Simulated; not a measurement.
# GdK15F16, r2SCAN +U: a self-consistent calculation at fixed positions

Program: an electronic-structure code (development build), plane waves with its own PAW datasets. The cell is a crystal's, with a point defect. It was generated, and needn't be a real material.

## Input

Lengths are in Å, energies in eV and positions fractional. Keys for the starting density, mixing and convergence are left out.

```yaml
crystal:
  lattice:
    - [-5.33445953, 5.33445953, 5.33445953]
    - [5.33445953, -5.33445953, 5.33445953]
    - [5.33445953, 5.33445953, -5.33445953]
  atoms:
    - { symbol: Gd, position: [0.0, 0.0, 0.0], spin: -4.0 }
    - { symbol: K, position: [0.0, 0.25, 0.75] }
    - { symbol: K, position: [0.0, 0.5, 0.5] }
    - { symbol: K, position: [0.0, 0.75, 0.25] }
    - { symbol: K, position: [0.25, 0.0, 0.75] }
    - { symbol: K, position: [0.25, 0.25, 0.5] }
    - { symbol: K, position: [0.25, 0.5, 0.25] }
    - { symbol: K, position: [0.25, 0.75, 0.0] }
    - { symbol: K, position: [0.5, 0.0, 0.5] }
    - { symbol: K, position: [0.5, 0.25, 0.25] }
    - { symbol: K, position: [0.5, 0.5, 0.0] }
    - { symbol: K, position: [0.5, 0.75, 0.75] }
    - { symbol: K, position: [0.75, 0.0, 0.25] }
    - { symbol: K, position: [0.75, 0.25, 0.0] }
    - { symbol: K, position: [0.75, 0.5, 0.75] }
    - { symbol: K, position: [0.75, 0.75, 0.5] }
    - { symbol: F, position: [0.5, 0.5, 0.5] }
    - { symbol: F, position: [0.5, 0.75, 0.25] }
    - { symbol: F, position: [0.5, 0.0, 0.0] }
    - { symbol: F, position: [0.5, 0.25, 0.75] }
    - { symbol: F, position: [0.75, 0.5, 0.25] }
    - { symbol: F, position: [0.75, 0.75, 0.0] }
    - { symbol: F, position: [0.75, 0.0, 0.75] }
    - { symbol: F, position: [0.75, 0.25, 0.5] }
    - { symbol: F, position: [0.0, 0.5, 0.0] }
    - { symbol: F, position: [0.0, 0.75, 0.75] }
    - { symbol: F, position: [0.0, 0.0, 0.5] }
    - { symbol: F, position: [0.0, 0.25, 0.25] }
    - { symbol: F, position: [0.25, 0.5, 0.75] }
    - { symbol: F, position: [0.25, 0.75, 0.5] }
    - { symbol: F, position: [0.25, 0.0, 0.25] }
    - { symbol: F, position: [0.25, 0.25, 0.0] }
kpoints:
  mp_grid: { grid: [3, 3, 3], shift: [0.5, 0.5, 0.5] }
magnetization:
  spin_polarized: true
scf:
  occupations: { method: gaussian, width: 0.0148 }
  lower_state_search: "off"
hamiltonian:
  pseudopotentials: { kind: paw }
  xc: r2scan
  hubbard:
    projectors: all-electron-ortho-atomic
    sites: [{ species: Gd, l: f, u_eff: 5.2 }]
basis:
  ecutwfc: 500
total_charge: 2
```

## Result

- Free energy: -45496.8455 eV per cell, -1421.7764 eV per atom (its zero depends on the PAW datasets)
- Valence electrons: 263
- Spin: collinear

Electrons near each atom are the smooth valence density's integral over a sphere (radii in Å: Gd 1.40, K 1.40, F 0.96). The spheres may overlap, only waves up to 11 Å⁻¹ are summed, and the values aren't ionic charges. The spin moments are the program's own, from other spheres that don't overlap.

| Atom | Electrons | Spin moment, μB |
|---|---|---|
| Gd 1 | 15.18 | -6.99 |
| K 2 | 7.86 | 0.00 |
| K 3 | 7.85 | 0.00 |
| K 4 | 7.86 | 0.00 |
| K 5 | 7.86 | 0.00 |
| K 6 | 7.86 | 0.00 |
| K 7 | 7.86 | 0.00 |
| K 8 | 7.86 | 0.00 |
| K 9 | 7.85 | 0.00 |
| K 10 | 7.86 | 0.00 |
| K 11 | 7.85 | 0.00 |
| K 12 | 7.86 | 0.00 |
| K 13 | 7.86 | 0.00 |
| K 14 | 7.86 | 0.00 |
| K 15 | 7.86 | 0.00 |
| K 16 | 7.86 | 0.00 |
| F 17 | 6.71 | 0.00 |
| F 18 | 6.71 | 0.00 |
| F 19 | 6.71 | 0.00 |
| F 20 | 6.71 | 0.00 |
| F 21 | 6.71 | 0.00 |
| F 22 | 6.68 | 0.01 |
| F 23 | 6.68 | 0.01 |
| F 24 | 6.71 | 0.00 |
| F 25 | 6.71 | 0.00 |
| F 26 | 6.68 | 0.01 |
| F 27 | 6.71 | 0.00 |
| F 28 | 6.68 | 0.01 |
| F 29 | 6.71 | 0.00 |
| F 30 | 6.71 | 0.00 |
| F 31 | 6.68 | 0.01 |
| F 32 | 6.68 | 0.01 |

Eigenvalues of the Hubbard occupation matrices (spin up; spin down):

- Gd 1 4f: 0.00 0.00 0.00 0.00 0.01 0.01 0.01; 1.00 1.00 1.00 1.00 1.00 1.00 1.00

Long-wave Fourier components of the smooth valence density, as its integral over the cell times exp(-iG·r), in electrons:

| h k l | d, Å | Re | Im |
|---|---|---|---|
| 0 0 1 | 7.544 | 7.45 | 0.00 |
| 0 1 0 | 7.544 | 7.45 | 0.00 |
| 0 1 -1 | 7.544 | 7.45 | 0.00 |
| 1 0 0 | 7.544 | 7.45 | 0.00 |
| 1 0 -1 | 7.544 | 7.45 | 0.00 |
| 1 -1 0 | 7.544 | 7.45 | 0.00 |
| 1 1 -1 | 5.335 | 6.70 | 0.00 |
| 1 -1 1 | 5.335 | 6.70 | 0.00 |
| 1 -1 -1 | 5.335 | 6.70 | 0.00 |
| 0 1 1 | 4.356 | 6.57 | 0.00 |
| 0 1 -2 | 4.356 | 6.57 | 0.00 |
| 0 2 -1 | 4.356 | 6.57 | 0.00 |
| 1 0 1 | 4.356 | 6.57 | 0.00 |
| 1 0 -2 | 4.356 | 6.57 | 0.00 |

This state isn't known to be the ground state.
